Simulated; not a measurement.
# Au2Si2Lu, a composed functional: a self-consistent calculation at fixed positions

Program: an electronic-structure code (development build), plane waves with its own PAW datasets. The cell is a known structure type with other elements put in, then strained and with its atoms displaced. It was generated, and needn't be a real material.

## Input

Lengths are in Å, energies in eV and positions fractional. Keys for the starting density, mixing and convergence are left out.

```yaml
crystal:
  lattice:
    - [-0.023004, 4.106802, 0.134131]
    - [4.171786, -0.023004, 0.0728]
    - [1.986707, 1.880345, -4.661146]
  atoms:
    - { symbol: Au, position: [0.761653, 0.306326, 0.428174] }
    - { symbol: Au, position: [0.272973, 0.706617, 0.464261] }
    - { symbol: Si, position: [0.342847, 0.368977, 0.237839] }
    - { symbol: Si, position: [0.712649, 0.623692, 0.723961] }
    - { symbol: Lu, position: [0.966725, 0.973096, 0.023312] }
kpoints:
  mp_grid: { grid: [5, 5, 4], shift: [0.5, 0.5, 0.5] }
magnetization:
  spin_polarized: false
scf:
  occupations: { method: fermi_dirac }
  lower_state_search: "off"
hamiltonian:
  pseudopotentials: { kind: paw }
  xc: { exchange: b88, correlation: none }
basis:
  ecutwfc: 420
```

## Result

- Free energy: -42011.5264 eV per cell, -8402.3053 eV per atom (its zero depends on the PAW datasets)
- Energy extrapolated to zero smearing: -42011.5008 eV per cell
- Valence electrons: 71
- k-points at the start of the run: 50
- Spin: not polarised

Electrons near each atom are the smooth valence density's integral over a sphere (radii in Å: Au 1.40, Si 1.40, Lu 1.40). The spheres may overlap, only waves up to 11 Å⁻¹ are summed, and the values aren't ionic charges.

| Atom | Electrons |
|---|---|
| Au 1 | 18.56 |
| Au 2 | 18.57 |
| Si 3 | 4.60 |
| Si 4 | 3.96 |
| Lu 5 | 22.99 |

Long-wave Fourier components of the smooth valence density, as its integral over the cell times exp(-iG·r), in electrons:

| h k l | d, Å | Re | Im |
|---|---|---|---|
| 0 0 1 | 4.755 | -8.30 | -13.3 |
| 0 1 0 | 3.871 | 7.92 | 3.60 |
| 1 0 0 | 3.860 | 16.6 | 4.47 |
| 0 1 1 | 3.768 | 22.0 | 1.65 |
| 1 0 1 | 3.676 | 19.8 | 2.27 |
| 1 -1 0 | 2.942 | -2.70 | 1.77 |
| 1 1 1 | 2.905 | -3.80 | -0.44 |
| 1 0 -1 | 2.593 | 14.4 | 5.83 |
| 0 1 -1 | 2.569 | 23.4 | 1.69 |
| 1 1 0 | 2.563 | 32.9 | 3.00 |
| 1 -1 -1 | 2.527 | 32.2 | -4.54 |
| 0 1 2 | 2.480 | 14.4 | -2.70 |
| 1 -1 1 | 2.478 | 31.9 | 2.94 |
| 1 0 2 | 2.430 | 11.1 | -3.87 |

This state isn't known to be the ground state.
